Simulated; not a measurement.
# Er2Co4, r2SCAN0: a self-consistent calculation at fixed positions

Program: an electronic-structure code (development build), plane waves with its own PAW datasets. The cell is a known structure type with other elements put in, at an estimated volume. It was generated, and needn't be a real material.

## Input

Lengths are in Å, energies in eV and positions fractional. Keys for the starting density, mixing and convergence are left out.

```yaml
crystal:
  lattice:
    - [0.0, 3.443497, 3.443497]
    - [3.443497, 0.0, 3.443497]
    - [3.443497, 3.443497, 0.0]
  atoms:
    - { symbol: Er, position: [0.0, 0.0, 0.0] }
    - { symbol: Er, position: [0.25, 0.25, 0.25] }
    - { symbol: Co, position: [0.625, 0.625, 0.625] }
    - { symbol: Co, position: [0.125, 0.625, 0.625] }
    - { symbol: Co, position: [0.625, 0.625, 0.125] }
    - { symbol: Co, position: [0.625, 0.125, 0.625] }
kpoints:
  mp_grid: { grid: [3, 3, 3], shift: [0, 0, 0] }
magnetization:
  spin_polarized: false
scf:
  occupations: { method: fermi_dirac }
hamiltonian:
  pseudopotentials: { kind: paw }
  xc: r2scan0
basis:
  ecutwfc: 500
```

## Result

The hybrid ran on the mesh above. Its free energy and density were then corrected to a 5×5×5 mesh, by adding the change that an r2SCAN run showed between the two meshes.

- Free energy: -44690.8966 eV per cell, -7448.4828 eV per atom (its zero depends on the PAW datasets)
- Valence electrons: 112
- Spin: not polarised

Electrons near each atom are the smooth valence density's integral over a sphere (radii in Å: Er 1.40, Co 1.39). The spheres may overlap, only waves up to 11 Å⁻¹ are summed, and the values aren't ionic charges.

| Atom | Electrons |
|---|---|
| Er 1 | 20.33 |
| Er 2 | 20.33 |
| Co 3 | 17.17 |
| Co 4 | 17.17 |
| Co 5 | 17.15 |
| Co 6 | 17.16 |

Long-wave Fourier components of the smooth valence density, as its integral over the cell times exp(-iG·r), in electrons:

| h k l | d, Å | Re | Im |
|---|---|---|---|
| 0 1 0 | 3.976 | -3.14 | 3.14 |
| 1 0 0 | 3.976 | -3.12 | 3.12 |
| 1 1 1 | 3.976 | -3.12 | -3.12 |
| 0 0 1 | 3.976 | -3.14 | 3.14 |
| 0 1 1 | 3.443 | 0.00 | -0.05 |
| 1 1 2 | 2.435 | 25.0 | 0.00 |
| 1 2 1 | 2.435 | 25.0 | 0.00 |
| 1 -1 0 | 2.435 | 25.0 | 0.00 |
| 2 1 1 | 2.435 | 25.0 | 0.00 |
| 0 1 -1 | 2.435 | 25.0 | 0.00 |
| 1 0 -1 | 2.435 | 25.0 | 0.00 |
| 0 2 1 | 2.076 | 24.8 | 24.8 |
| 1 2 0 | 2.076 | 24.8 | 24.8 |
| 1 2 2 | 2.076 | 24.8 | -24.8 |

This state isn't known to be the ground state.
